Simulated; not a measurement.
# ReN6Sr2Er, r2SCAN: a self-consistent calculation at fixed positions

Program: an electronic-structure code (development build), plane waves with its own PAW datasets. The cell is a known structure type with other elements put in, at an estimated volume. It was generated, and needn't be a real material.

## Input

Lengths are in Å, energies in eV and positions fractional. Keys for the starting density, mixing and convergence are left out.

```yaml
crystal:
  lattice:
    - [0.0, 4.079486, 4.079486]
    - [4.079486, 0.0, 4.079486]
    - [4.079486, 4.079486, 0.0]
  atoms:
    - { symbol: Re, position: [0.0, 0.0, 0.0] }
    - { symbol: "N", position: [0.75, 0.25, 0.25] }
    - { symbol: "N", position: [0.25, 0.75, 0.25] }
    - { symbol: "N", position: [0.25, 0.75, 0.75] }
    - { symbol: "N", position: [0.75, 0.25, 0.75] }
    - { symbol: "N", position: [0.25, 0.25, 0.75] }
    - { symbol: "N", position: [0.75, 0.75, 0.25] }
    - { symbol: Sr, position: [0.25, 0.25, 0.25] }
    - { symbol: Sr, position: [0.75, 0.75, 0.75] }
    - { symbol: Er, position: [0.5, 0.5, 0.5] }
kpoints:
  mp_grid: { grid: [4, 4, 4], shift: [0.0, 0.0, 0.0] }
magnetization:
  spin_polarized: false
scf:
  occupations: { method: fermi_dirac }
  lower_state_search: standard
hamiltonian:
  pseudopotentials: { kind: paw }
  xc: r2scan
total_charge: -1
basis:
  ecutwfc: 500
```

## Result

- Free energy: -32386.9288 eV per cell, -3238.6929 eV per atom (its zero depends on the PAW datasets)
- Energy extrapolated to zero smearing: -32386.7249 eV per cell
- Valence electrons: 88
- k-points at the start of the run: 36 (the crystal's symmetry wasn't imposed)
- Spin: not polarised

Electrons near each atom are the smooth valence density's integral over a sphere (radii in Å: Re 1.40, N 1.02, Sr 1.40, Er 1.40). The spheres may overlap, only waves up to 11 Å⁻¹ are summed, and the values aren't ionic charges.

| Atom | Electrons |
|---|---|
| Re 1 | 14.14 |
| N 2 | 4.88 |
| N 3 | 4.88 |
| N 4 | 4.88 |
| N 5 | 4.88 |
| N 6 | 4.88 |
| N 7 | 4.88 |
| Sr 8 | 8.08 |
| Sr 9 | 8.08 |
| Er 10 | 21.34 |

Long-wave Fourier components of the smooth valence density, as its integral over the cell times exp(-iG·r), in electrons:

| h k l | d, Å | Re | Im |
|---|---|---|---|
| 0 0 1 | 4.711 | -6.85 | 0.00 |
| 0 1 0 | 4.711 | -6.85 | 0.00 |
| 1 0 0 | 4.711 | -6.85 | 0.00 |
| 1 1 1 | 4.711 | -6.85 | 0.00 |
| 0 1 1 | 4.080 | 23.4 | 0.00 |
| 1 0 1 | 4.080 | 23.4 | 0.00 |
| 1 1 0 | 4.080 | 23.4 | 0.00 |
| 0 1 -1 | 2.885 | 24.0 | 0.00 |
| 1 0 -1 | 2.885 | 23.9 | 0.00 |
| 1 1 2 | 2.885 | 23.9 | 0.00 |
| 1 -1 0 | 2.885 | 24.0 | 0.00 |
| 1 2 1 | 2.885 | 24.0 | 0.00 |
| 2 1 1 | 2.885 | 23.9 | 0.00 |
| 0 1 2 | 2.460 | -6.14 | 0.00 |

This state isn't known to be the ground state.
